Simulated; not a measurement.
# Pr4Au2P4O2, PBE: a self-consistent calculation at fixed positions

Program: an electronic-structure code (development build), plane waves with its own PAW datasets. The cell is strained, with displaced atoms. It was generated, and needn't be a real material.

## Input

Lengths are in Å, energies in eV and positions fractional. Keys for the starting density, mixing and convergence are left out.

```yaml
crystal:
  lattice:
    - [0.04991, 4.16979, -0.033987]
    - [7.358659, -1.996141, 0.016608]
    - [-0.975484, 2.133221, -7.257662]
  atoms:
    - { symbol: Pr, position: [0.132737, 0.953566, 0.686301] }
    - { symbol: Pr, position: [0.862137, 0.04153, 0.308042] }
    - { symbol: Pr, position: [0.171907, 0.615726, 0.278824] }
    - { symbol: Pr, position: [0.823993, 0.385927, 0.731624] }
    - { symbol: Au, position: [0.407729, 0.692033, 0.866286] }
    - { symbol: Au, position: [0.577498, 0.297002, 0.127995] }
    - { symbol: P, position: [0.143143, 0.271619, 0.969778] }
    - { symbol: P, position: [0.858873, 0.737017, 0.032209] }
    - { symbol: P, position: [0.54771, 0.643977, 0.548128] }
    - { symbol: P, position: [0.440853, 0.355568, 0.447564] }
    - { symbol: O, position: [0.284983, 0.932256, 0.368783] }
    - { symbol: O, position: [0.721872, 0.081404, 0.625339] }
kpoints:
  mp_grid: { grid: [5, 3, 3], shift: [0.0, 0.5, 0.5] }
magnetization:
  spin_polarized: false
scf:
  occupations: { method: fermi_dirac }
  lower_state_search: "off"
hamiltonian:
  pseudopotentials: { kind: paw }
  xc: pbe
basis:
  ecutwfc: 420
```

## Result

- Free energy: -58207.4479 eV per cell, -4850.6207 eV per atom (its zero depends on the PAW datasets)
- Energy extrapolated to zero smearing: -58206.6443 eV per cell
- Valence electrons: 122
- k-points at the start of the run: 23
- Spin: not polarised

Electrons near each atom are the smooth valence density's integral over a sphere (radii in Å: Pr 1.40, Au 1.40, P 1.39, O 0.95). The spheres may overlap, only waves up to 11 Å⁻¹ are summed, and the values aren't ionic charges.

| Atom | Electrons |
|---|---|
| Pr 1 | 10.50 |
| Pr 2 | 10.55 |
| Pr 3 | 10.53 |
| Pr 4 | 10.55 |
| Au 5 | 18.18 |
| Au 6 | 18.20 |
| P 7 | 4.82 |
| P 8 | 4.78 |
| P 9 | 4.98 |
| P 10 | 4.93 |
| O 11 | 5.71 |
| O 12 | 5.70 |

Long-wave Fourier components of the smooth valence density, as its integral over the cell times exp(-iG·r), in electrons:

| h k l | d, Å | Re | Im |
|---|---|---|---|
| 0 1 0 | 7.312 | -2.55 | -0.39 |
| 0 0 1 | 7.240 | 4.58 | 0.07 |
| 0 1 -1 | 5.538 | -3.85 | 0.59 |
| 0 1 1 | 4.825 | -25.7 | -2.30 |
| 1 0 0 | 3.910 | -10.8 | -1.03 |
| 1 -1 1 | 3.892 | -9.76 | -0.93 |
| 1 0 1 | 3.866 | -10.6 | 0.32 |
| 1 -1 0 | 3.788 | -10.9 | -0.21 |
| 0 2 0 | 3.656 | -7.76 | -1.35 |
| 0 0 2 | 3.620 | -17.3 | 0.49 |
| 0 2 -1 | 3.460 | -24.6 | 0.25 |
| 0 1 -2 | 3.437 | 22.8 | 0.79 |
| 1 1 0 | 3.186 | 32.0 | 1.87 |
| 1 -1 2 | 3.155 | -12.4 | -1.30 |

This state isn't known to be the ground state.
